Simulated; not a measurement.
# CuO2Ca2Cl2, PBE +U: a self-consistent calculation at fixed positions

Program: an electronic-structure code (development build), plane waves with its own PAW datasets. The cell is strained, with displaced atoms. It was generated, and needn't be a real material.

## Input

Lengths are in Å, energies in eV and positions fractional. Keys for the starting density, mixing and convergence are left out.

```yaml
crystal:
  lattice:
    - [-0.023309, 3.904039, 0.041946]
    - [3.975532, -0.023309, 0.007445]
    - [1.961692, 1.859126, -7.627152]
  atoms:
    - { symbol: Cu, position: [0.03519, 0.01588, 0.981322], spin: 0.4 }
    - { symbol: O, position: [0.511602, 0.999657, 0.006619], spin: 0.4 }
    - { symbol: O, position: [0.001051, 0.503858, 0.994274], spin: 0.4 }
    - { symbol: Ca, position: [0.439923, 0.432032, 0.178142], spin: 0.4 }
    - { symbol: Ca, position: [0.593978, 0.601462, 0.823689], spin: 0.4 }
    - { symbol: Cl, position: [0.147943, 0.194734, 0.636869], spin: 0.4 }
    - { symbol: Cl, position: [0.847604, 0.850647, 0.37694], spin: 0.4 }
kpoints:
  mp_grid: { grid: [5, 5, 3], shift: [0.0, 0.0, 0.5] }
magnetization:
  spin_polarized: true
scf:
  occupations: { method: gaussian, width: 0.1015 }
  lower_state_search: "off"
hamiltonian:
  pseudopotentials: { kind: paw }
  xc: pbe
  hubbard:
    projectors: all-electron-ortho-atomic
    sites: [{ species: Cu, l: d, u_eff: 3.91 }]
basis:
  ecutwfc: 420
```

## Result

- Free energy: -13560.4009 eV per cell, -1937.2001 eV per atom (its zero depends on the PAW datasets)
- Valence electrons: 65
- Spin: collinear
- Total spin moment of the cell: about 0.7 μB

Electrons near each atom are the smooth valence density's integral over a sphere (radii in Å: Cu 1.40, O 0.95, Ca 1.40, Cl 1.28). The spheres may overlap, only waves up to 11 Å⁻¹ are summed, and the values aren't ionic charges. The spin moments are the program's own, from other spheres that don't overlap.

| Atom | Electrons | Spin moment, μB |
|---|---|---|
| Cu 1 | 19.05 | 0.43 |
| O 2 | 5.71 | 0.09 |
| O 3 | 5.71 | 0.09 |
| Ca 4 | 8.54 | 0.00 |
| Ca 5 | 8.54 | 0.00 |
| Cl 6 | 6.21 | 0.01 |
| Cl 7 | 6.19 | 0.02 |

Eigenvalues of the Hubbard occupation matrices (spin up; spin down):

- Cu 1 3d: 0.94 0.99 1.00 1.00 1.00; 0.56 0.98 0.99 1.00 1.00

Long-wave Fourier components of the smooth valence density, as its integral over the cell times exp(-iG·r), in electrons:

| h k l | d, Å | Re | Im |
|---|---|---|---|
| 0 0 1 | 7.651 | 28.6 | 2.40 |
| 0 1 0 | 3.851 | 8.70 | -0.84 |
| 0 1 1 | 3.844 | 7.70 | 0.67 |
| 0 0 2 | 3.825 | 16.9 | 3.79 |
| 1 0 0 | 3.802 | 9.19 | -1.78 |
| 1 0 1 | 3.763 | 6.84 | 0.24 |
| 0 1 -1 | 3.141 | 7.90 | -2.03 |
| 1 0 -1 | 3.132 | 6.66 | -5.42 |
| 0 1 2 | 3.129 | 9.20 | 2.81 |
| 1 0 2 | 3.068 | 10.3 | 1.46 |
| 1 -1 0 | 2.802 | 22.1 | -0.50 |
| 1 1 1 | 2.769 | 21.1 | -5.64 |
| 1 -1 -1 | 2.642 | 6.69 | -3.65 |
| 1 -1 1 | 2.620 | 5.10 | -0.31 |

This state isn't known to be the ground state.
